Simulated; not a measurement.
# CoF6Ti, r2SCAN: a self-consistent calculation at fixed positions

Program: an electronic-structure code (development build), plane waves with its own PAW datasets. The cell is a known structure type with other elements put in, at an estimated volume. It was generated, and needn't be a real material.

## Input

Lengths are in Å, energies in eV and positions fractional. Keys for the starting density, mixing and convergence are left out.

```yaml
crystal:
  lattice:
    - [0.0, 4.00603056, 4.00603056]
    - [4.00603056, 0.0, 4.00603056]
    - [4.00603056, 4.00603056, 0.0]
  atoms:
    - { symbol: Co, position: [0.5, 0.5, 0.5] }
    - { symbol: F, position: [0.24318, 0.24318, 0.75682] }
    - { symbol: F, position: [0.75682, 0.75682, 0.24318] }
    - { symbol: F, position: [0.75682, 0.24318, 0.24318] }
    - { symbol: F, position: [0.24318, 0.75682, 0.75682] }
    - { symbol: F, position: [0.24318, 0.75682, 0.24318] }
    - { symbol: F, position: [0.75682, 0.24318, 0.75682] }
    - { symbol: Ti, position: [0.0, 0.0, 0.0] }
kpoints:
  mp_grid: { grid: [4, 4, 4], shift: [0.0, 0.0, 0.0] }
magnetization:
  spin_polarized: false
scf:
  occupations: { method: cold, width: 0.0258 }
  lower_state_search: "off"
hamiltonian:
  pseudopotentials: { kind: paw }
  xc: r2scan
basis:
  ecutwfc: 500
```

## Result

- Free energy: -12499.5681 eV per cell, -1562.4460 eV per atom (its zero depends on the PAW datasets)
- Energy extrapolated to zero smearing: -12499.5671 eV per cell
- Valence electrons: 71
- k-points at the start of the run: 8
- Spin: not polarised

Electrons near each atom are the smooth valence density's integral over a sphere (radii in Å: Co 1.39, F 0.96, Ti 1.40). The spheres may overlap, only waves up to 11 Å⁻¹ are summed, and the values aren't ionic charges.

| Atom | Electrons |
|---|---|
| Co 1 | 16.25 |
| F 2 | 6.72 |
| F 3 | 6.72 |
| F 4 | 6.72 |
| F 5 | 6.72 |
| F 6 | 6.72 |
| F 7 | 6.72 |
| Ti 8 | 11.44 |

Long-wave Fourier components of the smooth valence density, as the integral over the cell of the density times exp(-iG·r), in electrons:

| h k l | d, Å | Re | Im |
|---|---|---|---|
| 0 0 1 | 4.626 | -3.80 | 0.00 |
| 0 1 0 | 4.626 | -3.80 | 0.00 |
| 1 0 0 | 4.626 | -3.80 | 0.00 |
| 1 1 1 | 4.626 | -3.80 | 0.00 |
| 0 1 1 | 4.006 | 34.5 | 0.00 |
| 1 0 1 | 4.006 | 34.5 | 0.00 |
| 1 1 0 | 4.006 | 34.5 | 0.00 |
| 0 1 -1 | 2.833 | 8.18 | 0.00 |
| 1 0 -1 | 2.833 | 8.18 | 0.00 |
| 1 1 2 | 2.833 | 8.18 | 0.00 |
| 1 2 1 | 2.833 | 8.18 | 0.00 |
| 1 -1 0 | 2.833 | 8.18 | 0.00 |
| 2 1 1 | 2.833 | 8.18 | 0.00 |
| 1 1 -1 | 2.416 | -5.60 | 0.00 |

This state isn't known to be the ground state. Spin polarisation was switched off, and a magnetic state may lie much lower.
